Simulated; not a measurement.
# Ru2O4, r2SCAN: a self-consistent calculation at fixed positions

Program: an electronic-structure code (development build), plane waves with its own PAW datasets. The cell is strained, with displaced atoms. It was generated, and needn't be a real material.

## Input

Lengths are in Å, energies in eV and positions fractional. Keys for the starting density, mixing and convergence are left out.

```yaml
crystal:
  lattice:
    - [4.460857, 0.058078, 0.078231]
    - [0.058078, 4.487365, -0.042147]
    - [0.054105, -0.029149, 3.060656]
  atoms:
    - { symbol: Ru, position: [0.995707, 0.001062, 0.973759] }
    - { symbol: Ru, position: [0.504293, 0.50626, 0.504571] }
    - { symbol: O, position: [0.306108, 0.30767, 0.015831] }
    - { symbol: O, position: [0.19294, 0.816791, 0.490928] }
    - { symbol: O, position: [0.688509, 0.698964, 0.008292] }
    - { symbol: O, position: [0.794982, 0.197206, 0.508422] }
kpoints:
  mp_grid: { grid: [4, 4, 6], shift: [0.0, 0.0, 0.0] }
magnetization:
  spin_polarized: false
scf:
  occupations: { method: fermi_dirac, width: 0.0844 }
  lower_state_search: "off"
hamiltonian:
  pseudopotentials: { kind: paw }
  xc: r2scan
basis:
  ecutwfc: 500
```

## Result

- Free energy: -14052.1947 eV per cell, -2342.0325 eV per atom (its zero depends on the PAW datasets)
- Energy extrapolated to zero smearing: -14052.1537 eV per cell
- Valence electrons: 56
- k-points at the start of the run: 52
- Spin: not polarised

Electrons near each atom are the smooth valence density's integral over a sphere (radii in Å: Ru 1.40, O 0.95). The spheres may overlap, only waves up to 11 Å⁻¹ are summed, and the values aren't ionic charges.

| Atom | Electrons |
|---|---|
| Ru 1 | 15.98 |
| Ru 2 | 16.03 |
| O 3 | 5.75 |
| O 4 | 5.82 |
| O 5 | 5.79 |
| O 6 | 5.83 |

Long-wave Fourier components of the smooth valence density, as the integral over the cell of the density times exp(-iG·r), in electrons:

| h k l | d, Å | Re | Im |
|---|---|---|---|
| 0 1 0 | 4.486 | 0.34 | 0.29 |
| 1 0 0 | 4.458 | -0.49 | 0.71 |
| 1 1 0 | 3.204 | 22.2 | -0.47 |
| 1 -1 0 | 3.121 | 21.7 | 0.22 |
| 0 0 1 | 3.059 | -0.12 | 1.16 |
| 1 0 1 | 2.565 | 10.2 | 1.15 |
| 0 1 -1 | 2.550 | 10.3 | -1.45 |
| 0 1 1 | 2.504 | 10.5 | 1.07 |
| 1 0 -1 | 2.481 | 11.0 | -1.38 |
| 0 2 0 | 2.243 | 3.39 | 0.03 |
| 2 0 0 | 2.229 | 3.11 | -0.59 |
| 1 -1 1 | 2.228 | 11.6 | 1.61 |
| 1 1 1 | 2.225 | -12.0 | 2.36 |
| 1 1 -1 | 2.200 | -12.0 | -1.05 |

This state isn't known to be the ground state.
